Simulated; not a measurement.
# S7P2Hg2, r2SCAN: a self-consistent calculation at fixed positions

Program: an electronic-structure code (development build), plane waves with its own PAW datasets. The cell is disordered. It was generated, and needn't be a real material. It carries a charge of +1 e.

## Input

Lengths are in Å, energies in eV and positions fractional. Keys for the starting density, mixing and convergence are left out.

```yaml
crystal:
  lattice:
    - [6.720493, -0.938412, -0.359802]
    - [-0.780255, 6.480361, 0.504891]
    - [-0.399198, 0.567623, 6.518541]
  atoms:
    - { symbol: S, position: [0.253454, 0.496068, 0.74605] }
    - { symbol: S, position: [0.209341, 0.893904, 0.532105] }
    - { symbol: S, position: [0.649142, 0.892177, 0.57385] }
    - { symbol: S, position: [0.724143, 0.17367, 0.892333] }
    - { symbol: P, position: [0.827029, 0.839642, 0.177483] }
    - { symbol: P, position: [0.469763, 0.296327, 0.540755] }
    - { symbol: Hg, position: [0.028853, 0.263667, 0.323475] }
    - { symbol: Hg, position: [0.366678, 0.723752, 0.193903] }
    - { symbol: S, position: [0.444213, 0.300101, 0.107567] }
    - { symbol: S, position: [0.865807, 0.548635, 0.535719] }
    - { symbol: S, position: [0.956078, 0.589948, 0.951148] }
kpoints:
  mp_grid: { grid: [3, 3, 3], shift: [0.0, 0.5, 0.5] }
magnetization:
  spin_polarized: false
scf:
  occupations: { method: cold, width: 0.2848 }
  lower_state_search: "off"
hamiltonian:
  pseudopotentials: { kind: paw }
  xc: r2scan
total_charge: 1
basis:
  ecutwfc: 500
```

## Result

- Free energy: -35508.7362 eV per cell, -3228.0669 eV per atom (its zero depends on the PAW datasets)
- Energy extrapolated to zero smearing: -35508.7346 eV per cell
- Valence electrons: 91
- k-points at the start of the run: 14
- Spin: not polarised

Electrons near each atom are the smooth valence density's integral over a sphere (radii in Å: S 1.32, P 1.39, Hg 1.40). The spheres may overlap, only waves up to 11 Å⁻¹ are summed, and the values aren't ionic charges.

| Atom | Electrons |
|---|---|
| S 1 | 4.81 |
| S 2 | 4.84 |
| S 3 | 4.79 |
| S 4 | 4.80 |
| P 5 | 3.72 |
| P 6 | 3.72 |
| Hg 7 | 18.32 |
| Hg 8 | 18.30 |
| S 9 | 4.82 |
| S 10 | 4.87 |
| S 11 | 4.86 |

Long-wave Fourier components of the smooth valence density, as the integral over the cell of the density times exp(-iG·r), in electrons:

| h k l | d, Å | Re | Im |
|---|---|---|---|
| 1 0 0 | 6.540 | 4.39 | -11.3 |
| 0 0 1 | 6.437 | -5.54 | -24.3 |
| 0 1 0 | 6.259 | -8.69 | 0.49 |
| 1 -1 0 | 5.196 | -11.5 | 22.4 |
| 0 1 1 | 4.848 | -2.96 | 6.76 |
| 1 0 -1 | 4.796 | 3.81 | 3.34 |
| 1 -1 -1 | 4.471 | -25.0 | -1.54 |
| 1 0 1 | 4.404 | -20.5 | -3.18 |
| 0 1 -1 | 4.197 | -4.28 | 6.27 |
| 1 1 0 | 4.056 | 3.18 | -10.6 |
| 1 -1 1 | 3.718 | 14.8 | -0.12 |
| 1 1 1 | 3.496 | -13.2 | 2.10 |
| 1 1 -1 | 3.371 | 26.3 | 16.4 |
| 2 0 0 | 3.270 | 7.13 | 11.9 |

This state isn't known to be the ground state.
